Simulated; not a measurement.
# S4Na2Cr2, a composed functional: a self-consistent calculation at fixed positions

Program: an electronic-structure code (development build), plane waves with its own PAW datasets. The cell is strained, with displaced atoms. It was generated, and needn't be a real material.

## Input

Lengths are in Å, energies in eV and positions fractional. Keys for the starting density, mixing and convergence are left out.

```yaml
crystal:
  lattice:
    - [5.250586, 3.067607, 0.018308]
    - [-1.718029, 3.011892, 0.010963]
    - [1.757021, 1.050002, 6.522586]
  atoms:
    - { symbol: S, position: [0.220246, 0.482605, 0.785338] }
    - { symbol: S, position: [0.7217, 0.021074, 0.798154] }
    - { symbol: S, position: [0.25754, 0.01624, 0.213815] }
    - { symbol: S, position: [0.739069, 0.435449, 0.221461] }
    - { symbol: Na, position: [0.9783, 0.520431, 0.546054] }
    - { symbol: Na, position: [0.503571, 0.974987, 0.491049] }
    - { symbol: Cr, position: [0.023988, 0.048638, 0.984123] }
    - { symbol: Cr, position: [0.523663, 0.48768, 0.978134] }
kpoints:
  mp_grid: { grid: [3, 5, 3], shift: [0.0, 0.5, 0.0] }
magnetization:
  spin_polarized: false
scf:
  occupations: { method: methfessel_paxton, width: 0.0481 }
  lower_state_search: "off"
hamiltonian:
  pseudopotentials: { kind: paw }
  xc: { exchange: { slater: 0.34, rpw86: 0.66 }, correlation: lyp }
basis:
  ecutwfc: 420
```

## Result

- Free energy: -13285.8293 eV per cell, -1660.7287 eV per atom (its zero depends on the PAW datasets)
- Energy extrapolated to zero smearing: -13285.8287 eV per cell
- Valence electrons: 70
- k-points at the start of the run: 23
- Spin: not polarised

Electrons near each atom are the smooth valence density's integral over a sphere (radii in Å: S 1.32, Na 1.40, Cr 1.40). The spheres may overlap, only waves up to 11 Å⁻¹ are summed, and the values aren't ionic charges.

| Atom | Electrons |
|---|---|
| S 1 | 5.54 |
| S 2 | 5.58 |
| S 3 | 5.32 |
| S 4 | 5.36 |
| Na 5 | 8.46 |
| Na 6 | 8.44 |
| Cr 7 | 13.50 |
| Cr 8 | 13.51 |

Long-wave Fourier components of the smooth valence density, as the integral over the cell of the density times exp(-iG·r), in electrons:

| h k l | d, Å | Re | Im |
|---|---|---|---|
| 0 0 1 | 6.516 | 13.7 | 4.67 |
| 1 0 0 | 5.796 | -0.60 | 1.26 |
| 1 0 1 | 5.177 | 0.02 | 1.72 |
| 1 0 -1 | 3.798 | 0.52 | -3.57 |
| 0 1 0 | 3.467 | -0.25 | -4.35 |
| 1 0 2 | 3.298 | -1.04 | -4.18 |
| 0 0 2 | 3.258 | 20.8 | 2.30 |
| 0 1 1 | 3.069 | -0.74 | -8.80 |
| 0 1 -1 | 3.053 | 0.24 | -2.98 |
| 2 0 1 | 3.007 | 4.54 | -3.53 |
| 1 1 0 | 2.986 | 4.39 | -5.53 |
| 1 -1 0 | 2.965 | 3.61 | -1.16 |
| 2 0 0 | 2.898 | 20.7 | -5.97 |
| 1 1 1 | 2.897 | 21.0 | -4.50 |

This state isn't known to be the ground state. Spin polarisation was switched off, and a magnetic state may lie much lower.
